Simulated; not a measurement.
# Ge2Mn4O8, PBE +U: a self-consistent calculation at fixed positions

Program: an electronic-structure code (development build), plane waves with its own PAW datasets. The cell is a known structure type with other elements put in, at an estimated volume. It was generated, and needn't be a real material.

## Input

Lengths are in Å, energies in eV and positions fractional. Keys for the starting density, mixing and convergence are left out.

```yaml
crystal:
  lattice:
    - [0.0, 4.3090033, 4.3090033]
    - [4.3090033, 0.0, 4.3090033]
    - [4.3090033, 4.3090033, 0.0]
  atoms:
    - { symbol: Ge, position: [0.125, 0.125, 0.125] }
    - { symbol: Ge, position: [0.875, 0.875, 0.875] }
    - { symbol: Mn, position: [0.5, 0.5, 0.5] }
    - { symbol: Mn, position: [0.0, 0.5, 0.5] }
    - { symbol: Mn, position: [0.5, 0.5, 0.0] }
    - { symbol: Mn, position: [0.5, 0.0, 0.5] }
    - { symbol: O, position: [0.2466, 0.2466, 0.2466] }
    - { symbol: O, position: [0.2398, 0.7534, 0.7534] }
    - { symbol: O, position: [0.2466, 0.2466, 0.7602] }
    - { symbol: O, position: [0.7534, 0.2398, 0.7534] }
    - { symbol: O, position: [0.7602, 0.2466, 0.2466] }
    - { symbol: O, position: [0.7534, 0.7534, 0.7534] }
    - { symbol: O, position: [0.2466, 0.7602, 0.2466] }
    - { symbol: O, position: [0.7534, 0.7534, 0.2398] }
kpoints:
  mp_grid: { grid: [4, 4, 4], shift: [0.0, 0.0, 0.0] }
magnetization:
  spin_polarized: true
scf:
  occupations: { method: tetrahedron }
hamiltonian:
  pseudopotentials: { kind: paw }
  xc: pbe
  hubbard:
    projectors: all-electron-ortho-atomic
    sites: [{ species: Mn, l: d, u_eff: 2.44 }]
basis:
  ecutwfc: 420
```

## Result

- Free energy: -28723.6067 eV per cell, -2051.6862 eV per atom (its zero depends on the PAW datasets)
- Valence electrons: 136
- k-points at the start of the run: 36 (the crystal's symmetry wasn't imposed)
- Spin: collinear
- Total spin moment of the cell: about 0.0 μB

Electrons near each atom are the smooth valence density's integral over a sphere (radii in Å: Ge 1.40, Mn 1.40, O 0.95). The spheres may overlap, only waves up to 11 Å⁻¹ are summed, and the values aren't ionic charges. The spin moments are the program's own, from other spheres that don't overlap.

| Atom | Electrons | Spin moment, μB |
|---|---|---|
| Ge 1 | 14.37 | 0.00 |
| Ge 2 | 14.37 | 0.00 |
| Mn 3 | 14.19 | 4.18 |
| Mn 4 | 14.19 | -4.18 |
| Mn 5 | 14.19 | -4.18 |
| Mn 6 | 14.19 | 4.18 |
| O 7 | 5.74 | -0.03 |
| O 8 | 5.74 | 0.03 |
| O 9 | 5.74 | 0.03 |
| O 10 | 5.74 | -0.03 |
| O 11 | 5.74 | 0.03 |
| O 12 | 5.74 | -0.03 |
| O 13 | 5.74 | -0.03 |
| O 14 | 5.74 | 0.03 |

Long-wave Fourier components of the smooth valence density, as its integral over the cell times exp(-iG·r), in electrons:

| h k l | d, Å | Re | Im |
|---|---|---|---|
| 0 0 1 | 4.976 | -7.48 | 0.00 |
| 0 1 0 | 4.976 | -7.48 | 0.00 |
| 1 0 0 | 4.976 | -7.48 | 0.00 |
| 1 1 1 | 4.976 | 7.48 | 0.00 |
| 0 1 -1 | 3.047 | 19.0 | 0.00 |
| 1 0 -1 | 3.047 | 19.0 | 0.00 |
| 1 1 2 | 3.047 | -19.0 | 0.00 |
| 1 2 1 | 3.047 | -19.0 | 0.00 |
| 1 -1 0 | 3.047 | 19.0 | 0.00 |
| 2 1 1 | 3.047 | -19.0 | 0.00 |
| 0 1 2 | 2.598 | -31.7 | 0.00 |
| 0 2 1 | 2.598 | -31.7 | 0.00 |
| 1 0 2 | 2.598 | -31.7 | 0.00 |
| 1 1 -1 | 2.598 | 31.7 | 0.00 |

This state isn't known to be the ground state.
